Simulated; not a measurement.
# Eu2Yb2Ag2, a composed functional: a self-consistent calculation at fixed positions

Program: an electronic-structure code (development build), plane waves with its own PAW datasets. The cell is a known structure type with other elements put in, at an estimated volume. It was generated, and needn't be a real material.

## Input

Lengths are in Å, energies in eV and positions fractional. Keys for the starting density, mixing and convergence are left out.

```yaml
crystal:
  lattice:
    - [2.27725, 3.944312, 0.0]
    - [-2.27725, 3.944312, 0.0]
    - [0.0, 0.0, 8.176115]
  atoms:
    - { symbol: Eu, position: [0.0, 0.0, 0.0] }
    - { symbol: Eu, position: [0.0, 0.0, 0.5] }
    - { symbol: Yb, position: [0.3333, 0.3334, 0.25] }
    - { symbol: Yb, position: [0.6666, 0.6667, 0.75] }
    - { symbol: Ag, position: [0.3333, 0.3334, 0.75] }
    - { symbol: Ag, position: [0.6666, 0.6667, 0.25] }
kpoints:
  mp_grid: { grid: [5, 5, 3], shift: [0.0, 0.0, 0.0] }
magnetization:
  spin_polarized: false
scf:
  occupations: { method: gaussian, width: 0.1233 }
  lower_state_search: "off"
hamiltonian:
  pseudopotentials: { kind: paw }
  xc: { exchange: rpw86, correlation: lyp }
basis:
  ecutwfc: 420
```

## Result

- Free energy: -60603.0946 eV per cell, -10100.5158 eV per atom (its zero depends on the PAW datasets)
- Energy extrapolated to zero smearing: -60602.9512 eV per cell
- Valence electrons: 120
- k-points at the start of the run: 18
- Spin: not polarised

Electrons near each atom are the smooth valence density's integral over a sphere (radii in Å: Eu 1.40, Yb 1.40, Ag 1.40). The spheres may overlap, only waves up to 11 Å⁻¹ are summed, and the values aren't ionic charges.

| Atom | Electrons |
|---|---|
| Eu 1 | 14.84 |
| Eu 2 | 14.84 |
| Yb 3 | 22.36 |
| Yb 4 | 22.36 |
| Ag 5 | 18.38 |
| Ag 6 | 18.38 |

Long-wave Fourier components of the smooth valence density, as its integral over the cell times exp(-iG·r), in electrons:

| h k l | d, Å | Re | Im |
|---|---|---|---|
| 0 0 2 | 4.088 | -44.2 | 0.00 |
| 0 1 0 | 3.944 | -10.1 | 0.01 |
| 1 0 0 | 3.944 | -10.1 | -0.01 |
| 1 1 0 | 3.944 | -10.1 | 0.00 |
| 0 1 1 | 3.553 | -6.70 | 0.00 |
| 0 1 -1 | 3.553 | 6.70 | 0.00 |
| 1 0 1 | 3.553 | -6.70 | 0.00 |
| 1 0 -1 | 3.553 | 6.70 | 0.00 |
| 1 1 1 | 3.553 | 6.70 | 0.00 |
| 1 1 -1 | 3.553 | -6.70 | 0.00 |
| 0 1 2 | 2.838 | 46.2 | -0.01 |
| 0 1 -2 | 2.838 | 46.2 | -0.01 |
| 1 0 2 | 2.838 | 46.2 | 0.01 |
| 1 0 -2 | 2.838 | 46.2 | 0.01 |

A later search on this cell and these settings reached a state 10 meV per atom lower, so the state above isn't the ground state.
